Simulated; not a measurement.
# Tm2Co4, PBE: a self-consistent calculation at fixed positions

Program: an electronic-structure code (development build), plane waves with its own PAW datasets. The cell is strained, with displaced atoms. It was generated, and needn't be a real material.

## Input

Lengths are in Å, energies in eV and positions fractional. Keys for the starting density, mixing and convergence are left out.

```yaml
crystal:
  lattice:
    - [0.035576, 3.639115, 3.69686]
    - [3.577679, 0.105273, 3.627163]
    - [3.746135, 3.737875, -0.063184]
  atoms:
    - { symbol: Tm, position: [0.999615, 0.995777, 0.009993] }
    - { symbol: Tm, position: [0.248541, 0.229687, 0.268971] }
    - { symbol: Co, position: [0.614756, 0.615188, 0.616368] }
    - { symbol: Co, position: [0.116937, 0.601375, 0.646451] }
    - { symbol: Co, position: [0.617115, 0.635724, 0.111248] }
    - { symbol: Co, position: [0.626912, 0.128686, 0.635727] }
kpoints:
  mp_grid: { grid: [4, 5, 4], shift: [0.0, 0.5, 0.0] }
magnetization:
  spin_polarized: false
scf:
  occupations: { method: fermi_dirac }
  lower_state_search: "off"
hamiltonian:
  pseudopotentials: { kind: paw }
  xc: pbe
basis:
  ecutwfc: 420
```

## Result

- Free energy: -46327.3798 eV per cell, -7721.2300 eV per atom (its zero depends on the PAW datasets)
- Energy extrapolated to zero smearing: -46326.8373 eV per cell
- Valence electrons: 114
- k-points at the start of the run: 42
- Spin: not polarised

Electrons near each atom are the smooth valence density's integral over a sphere (radii in Å: Tm 1.40, Co 1.39). The spheres may overlap, only waves up to 11 Å⁻¹ are summed, and the values aren't ionic charges.

| Atom | Electrons |
|---|---|
| Tm 1 | 21.00 |
| Tm 2 | 21.01 |
| Co 3 | 16.63 |
| Co 4 | 16.63 |
| Co 5 | 16.61 |
| Co 6 | 16.66 |

Long-wave Fourier components of the smooth valence density, as its integral over the cell times exp(-iG·r), in electrons:

| h k l | d, Å | Re | Im |
|---|---|---|---|
| 0 0 1 | 4.350 | -1.69 | 3.21 |
| 1 1 1 | 4.253 | -3.88 | -1.12 |
| 1 0 0 | 4.195 | -2.30 | 1.46 |
| 0 1 0 | 4.090 | -1.18 | 0.79 |
| 1 1 0 | 3.692 | -0.61 | -2.07 |
| 0 1 1 | 3.638 | 2.76 | -0.75 |
| 1 0 1 | 3.632 | -0.10 | 0.84 |
| 1 1 2 | 2.645 | 29.2 | -10.3 |
| 1 0 -1 | 2.640 | 29.0 | 1.85 |
| 2 1 1 | 2.593 | 28.9 | -4.18 |
| 0 1 -1 | 2.585 | 27.8 | 9.36 |
| 1 2 1 | 2.546 | 28.3 | 3.06 |
| 1 -1 0 | 2.501 | 27.8 | 0.33 |
| 0 1 2 | 2.253 | 26.7 | 28.6 |

This state isn't known to be the ground state.
